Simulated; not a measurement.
# Mn4U2, r2SCAN: a self-consistent calculation at fixed positions

Program: an electronic-structure code (development build), plane waves with its own PAW datasets. The cell matches entry 1537956 of the Crystallography Open Database, at 1.006 times its volume per atom.

## Input

Lengths are in Å, energies in eV and positions fractional. Keys for the starting density, mixing and convergence are left out.

```yaml
crystal:
  lattice:
    - [0.0, 3.58268722, 3.58268722]
    - [3.58268722, 0.0, 3.58268722]
    - [3.58268722, 3.58268722, 0.0]
  atoms:
    - { symbol: Mn, position: [0.625, 0.625, 0.625] }
    - { symbol: Mn, position: [0.125, 0.625, 0.625] }
    - { symbol: Mn, position: [0.625, 0.625, 0.125] }
    - { symbol: Mn, position: [0.625, 0.125, 0.625] }
    - { symbol: U, position: [0.0, 0.0, 0.0] }
    - { symbol: U, position: [0.25, 0.25, 0.25] }
kpoints:
  mp_grid: { grid: [4, 4, 4], shift: [0.0, 0.0, 0.0] }
magnetization:
  spin_polarized: true
scf:
  occupations: { method: fermi_dirac }
hamiltonian:
  pseudopotentials: { kind: paw }
  xc: r2scan
basis:
  ecutwfc: 500
```

## Result

- Free energy: -43813.9458 eV per cell, -7302.3243 eV per atom (its zero depends on the PAW datasets)
- Energy extrapolated to zero smearing: -43813.8251 eV per cell
- Valence electrons: 88
- k-points at the start of the run: 8
- Spin: collinear
- Total spin moment of the cell: about 5.1 μB

Electrons near each atom are the smooth valence density's integral over a sphere (radii in Å: Mn 1.40, U 1.40). The spheres may overlap, only waves up to 11 Å⁻¹ are summed, and the values aren't ionic charges. The spin moments are the program's own, from other spheres that don't overlap.

| Atom | Electrons | Spin moment, μB |
|---|---|---|
| Mn 1 | 14.90 | 2.67 |
| Mn 2 | 14.90 | 2.67 |
| Mn 3 | 14.90 | 2.67 |
| Mn 4 | 14.90 | 2.67 |
| U 5 | 11.22 | -2.27 |
| U 6 | 11.22 | -2.27 |

Long-wave Fourier components of the smooth valence density, as the integral over the cell of the density times exp(-iG·r), in electrons:

| h k l | d, Å | Re | Im |
|---|---|---|---|
| 0 0 1 | 4.137 | -8.95 | 8.95 |
| 0 1 0 | 4.137 | -8.95 | 8.95 |
| 1 0 0 | 4.137 | -8.95 | 8.95 |
| 1 1 1 | 4.137 | -8.95 | -8.95 |
| 0 1 -1 | 2.533 | 7.75 | 0.00 |
| 1 0 -1 | 2.533 | 7.75 | 0.00 |
| 1 1 2 | 2.533 | 7.75 | 0.00 |
| 1 2 1 | 2.533 | 7.75 | 0.00 |
| 1 -1 0 | 2.533 | 7.75 | 0.00 |
| 2 1 1 | 2.533 | 7.75 | 0.00 |
| 0 1 2 | 2.160 | 13.9 | 13.9 |
| 0 2 1 | 2.160 | 13.9 | 13.9 |
| 1 0 2 | 2.160 | 13.9 | 13.9 |
| 1 1 -1 | 2.160 | 13.9 | -13.9 |

This state isn't known to be the ground state. An open f shell has many self-consistent states, and a run often ends in a higher one.
